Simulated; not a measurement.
# Si2, PBE: a self-consistent calculation at fixed positions

Program: an electronic-structure code (development build), plane waves with its own PAW datasets. The system is an isolated atom, molecule or cluster in a periodic box.

## Input

Lengths are in Å, energies in eV and positions fractional. Keys for the starting density, mixing and convergence are left out.

```yaml
crystal:
  lattice:
    - [11.419676, 0.0, 0.0]
    - [0.0, 7.716583, 0.0]
    - [0.0, 0.0, 6.586838]
  atoms:
    - { symbol: Si, position: [0.541141, 0.513044, 0.609012] }
    - { symbol: Si, position: [0.700071, 0.416912, 0.687561] }
kpoints:
  mp_grid: { grid: [1, 1, 1], shift: [0.0, 0.0, 0.0] }
magnetization:
  spin_polarized: false
scf:
  occupations: { method: fermi_dirac }
  lower_state_search: "off"
hamiltonian:
  pseudopotentials: { kind: paw }
  xc: pbe
basis:
  ecutwfc: 420
```

## Result

- Free energy: -1265.4813 eV per cell, -632.7407 eV per atom (its zero depends on the PAW datasets)
- Energy extrapolated to zero smearing: -1265.2986 eV per cell
- Valence electrons: 8
- k-points at the start of the run: 1
- Spin: not polarised

Electrons near each atom are the smooth valence density's integral over a sphere (radii in Å: Si 1.40). The spheres may overlap, only waves up to 11 Å⁻¹ are summed, and the values aren't ionic charges.

| Atom | Electrons |
|---|---|
| Si 1 | 3.09 |
| Si 2 | 3.09 |

Long-wave Fourier components of the smooth valence density, as its integral over the cell times exp(-iG·r), in electrons:

| h k l | d, Å | Re | Im |
|---|---|---|---|
| 1 0 0 | 11.420 | -4.67 | 4.41 |
| 0 1 0 | 7.717 | -6.06 | -1.35 |
| 0 0 1 | 6.587 | -3.50 | 4.71 |
| 1 1 0 | 6.394 | 4.97 | -2.96 |
| 1 -1 0 | 6.394 | 2.35 | -3.49 |
| 2 0 0 | 5.710 | 0.17 | -3.11 |
| 1 0 1 | 5.706 | -0.49 | -4.09 |
| 1 0 -1 | 5.706 | 5.26 | 0.92 |
| 0 1 1 | 5.010 | 3.73 | -3.22 |
| 0 1 -1 | 5.010 | 1.72 | 3.87 |
| 2 1 0 | 4.590 | -0.94 | 3.34 |
| 2 -1 0 | 4.590 | 0.24 | 1.42 |
| 1 1 1 | 4.588 | -0.41 | 4.06 |
| 1 1 -1 | 4.588 | -4.15 | -1.72 |

This state isn't known to be the ground state.
